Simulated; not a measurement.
# Lu3S3Se3, r2SCAN: a self-consistent calculation at fixed positions

Program: an electronic-structure code (development build), plane waves with its own PAW datasets. The cell is a known structure type with other elements put in, then strained and with its atoms displaced. It was generated, and needn't be a real material.

## Input

Lengths are in Å, energies in eV and positions fractional. Keys for the starting density, mixing and convergence are left out.

```yaml
crystal:
  lattice:
    - [4.836647, 8.204508, 0.20897]
    - [-4.733843, 8.145153, 0.002975]
    - [0.080176, 0.047627, 4.014971]
  atoms:
    - { symbol: Lu, position: [0.792752, 0.382231, 0.617239] }
    - { symbol: Lu, position: [0.392169, 0.800193, 0.588978] }
    - { symbol: Lu, position: [0.808642, 0.840449, 0.57624] }
    - { symbol: S, position: [0.19116, 0.220672, 0.540307] }
    - { symbol: S, position: [0.167518, 0.625462, 0.527431] }
    - { symbol: S, position: [0.601519, 0.189722, 0.460868] }
    - { symbol: Se, position: [0.528363, 0.997193, 0.02805] }
    - { symbol: Se, position: [0.992136, 0.522458, 0.899022] }
    - { symbol: Se, position: [0.487725, 0.550297, 0.924874] }
kpoints:
  mp_grid: { grid: [2, 3, 5], shift: [0.0, 0.5, 0.0] }
magnetization:
  spin_polarized: false
scf:
  occupations: { method: fermi_dirac }
  lower_state_search: "off"
hamiltonian:
  pseudopotentials: { kind: paw }
  xc: r2scan
basis:
  ecutwfc: 500
```

## Result

- Free energy: -63385.1059 eV per cell, -7042.7895 eV per atom (its zero depends on the PAW datasets)
- Energy extrapolated to zero smearing: -63384.9539 eV per cell
- Valence electrons: 141
- k-points at the start of the run: 16
- Spin: not polarised

Electrons near each atom are the smooth valence density's integral over a sphere (radii in Å: Lu 1.40, S 1.32, Se 1.40). The spheres may overlap, only waves up to 11 Å⁻¹ are summed, and the values aren't ionic charges.

| Atom | Electrons |
|---|---|
| Lu 1 | 22.55 |
| Lu 2 | 22.66 |
| Lu 3 | 22.58 |
| S 4 | 4.92 |
| S 5 | 5.01 |
| S 6 | 5.02 |
| Se 7 | 14.79 |
| Se 8 | 14.76 |
| Se 9 | 15.07 |

Long-wave Fourier components of the smooth valence density, as its integral over the cell times exp(-iG·r), in electrons:

| h k l | d, Å | Re | Im |
|---|---|---|---|
| 1 0 0 | 8.297 | -18.3 | 25.2 |
| 0 1 0 | 8.213 | -12.6 | 26.5 |
| 1 1 0 | 8.173 | -12.1 | -15.8 |
| 1 -1 0 | 4.782 | -32.2 | 9.41 |
| 2 1 0 | 4.758 | -34.4 | 8.45 |
| 1 2 0 | 4.710 | -33.6 | 14.4 |
| 2 0 0 | 4.149 | 6.45 | 31.4 |
| 0 2 0 | 4.106 | 6.33 | 30.3 |
| 2 2 0 | 4.086 | -1.20 | -52.4 |
| 0 0 1 | 4.011 | -25.5 | 44.4 |
| 1 0 1 | 3.682 | -22.4 | -9.63 |
| 0 1 -1 | 3.638 | 0.26 | 5.83 |
| 1 1 1 | 3.636 | 3.29 | 12.8 |
| 0 1 1 | 3.572 | -22.6 | -27.2 |

This state isn't known to be the ground state.
